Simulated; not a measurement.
# AgCuS2, a composed functional: a self-consistent calculation at fixed positions

Program: an electronic-structure code (development build), plane waves with its own PAW datasets. The cell is a known structure type with other elements put in, at an estimated volume. It was generated, and needn't be a real material.

## Input

Lengths are in Å, energies in eV and positions fractional. Keys for the starting density, mixing and convergence are left out.

```yaml
crystal:
  lattice:
    - [3.503762, 0.0, 0.0]
    - [-1.751881, 3.034348, 0.0]
    - [0.0, 0.0, 6.847351]
  atoms:
    - { symbol: Ag, position: [0.3333, 0.6667, 0.545] }
    - { symbol: Cu, position: [0.0, 0.0, 0.0], spin: 1.0 }
    - { symbol: S, position: [0.3333, 0.6667, 0.186] }
    - { symbol: S, position: [0.6667, 0.3333, 0.814] }
kpoints:
  mp_grid: { grid: [4, 4, 2], shift: [0, 0, 0] }
magnetization:
  spin_polarized: true
scf:
  occupations: { method: fermi_dirac, width: 0.0714 }
hamiltonian:
  pseudopotentials: { kind: paw }
  xc: { exchange: pbe, correlation: pbe, exx: { coeff: 0.297 } }
basis:
  ecutwfc: 420
```

## Result

The hybrid ran on the mesh above. Its free energy and density were then corrected to a 6×6×3 mesh, by adding the change that a PBE run showed between the two meshes.

- Free energy: -16022.8129 eV per cell, -4005.7032 eV per atom (its zero depends on the PAW datasets)
- Valence electrons: 50
- k-points at the start of the run: 14
- Spin: collinear
- Total spin moment of the cell: about 0.4 μB

Electrons near each atom are the smooth valence density's integral over a sphere (radii in Å: Ag 1.40, Cu 1.40, S 1.32). The spheres may overlap, only waves up to 11 Å⁻¹ are summed, and the values aren't ionic charges. The spin moments are the program's own, from other spheres that don't overlap.

| Atom | Electrons | Spin moment, μB |
|---|---|---|
| Ag 1 | 18.00 | 0.01 |
| Cu 2 | 18.76 | 0.16 |
| S 3 | 5.26 | 0.14 |
| S 4 | 5.29 | 0.01 |

Long-wave Fourier components of the smooth valence density, as its integral over the cell times exp(-iG·r), in electrons:

| h k l | d, Å | Re | Im |
|---|---|---|---|
| 0 0 1 | 6.847 | 5.20 | 4.83 |
| 0 0 2 | 3.424 | 22.5 | -7.37 |
| 0 1 0 | 3.034 | 5.60 | 11.0 |
| 1 0 0 | 3.034 | 5.60 | -11.0 |
| 1 -1 0 | 3.034 | 5.60 | 11.0 |
| 0 1 1 | 2.774 | 19.5 | -11.6 |
| 0 1 -1 | 2.774 | 18.2 | -8.25 |
| 1 0 1 | 2.774 | 18.2 | 8.25 |
| 1 0 -1 | 2.774 | 19.5 | 11.6 |
| 1 -1 1 | 2.774 | 19.5 | -11.6 |
| 1 -1 -1 | 2.774 | 18.2 | -8.24 |
| 0 0 3 | 2.283 | 3.50 | 7.40 |
| 0 1 2 | 2.271 | 15.4 | 9.88 |
| 0 1 -2 | 2.271 | 2.99 | 4.60 |

This state isn't known to be the ground state.
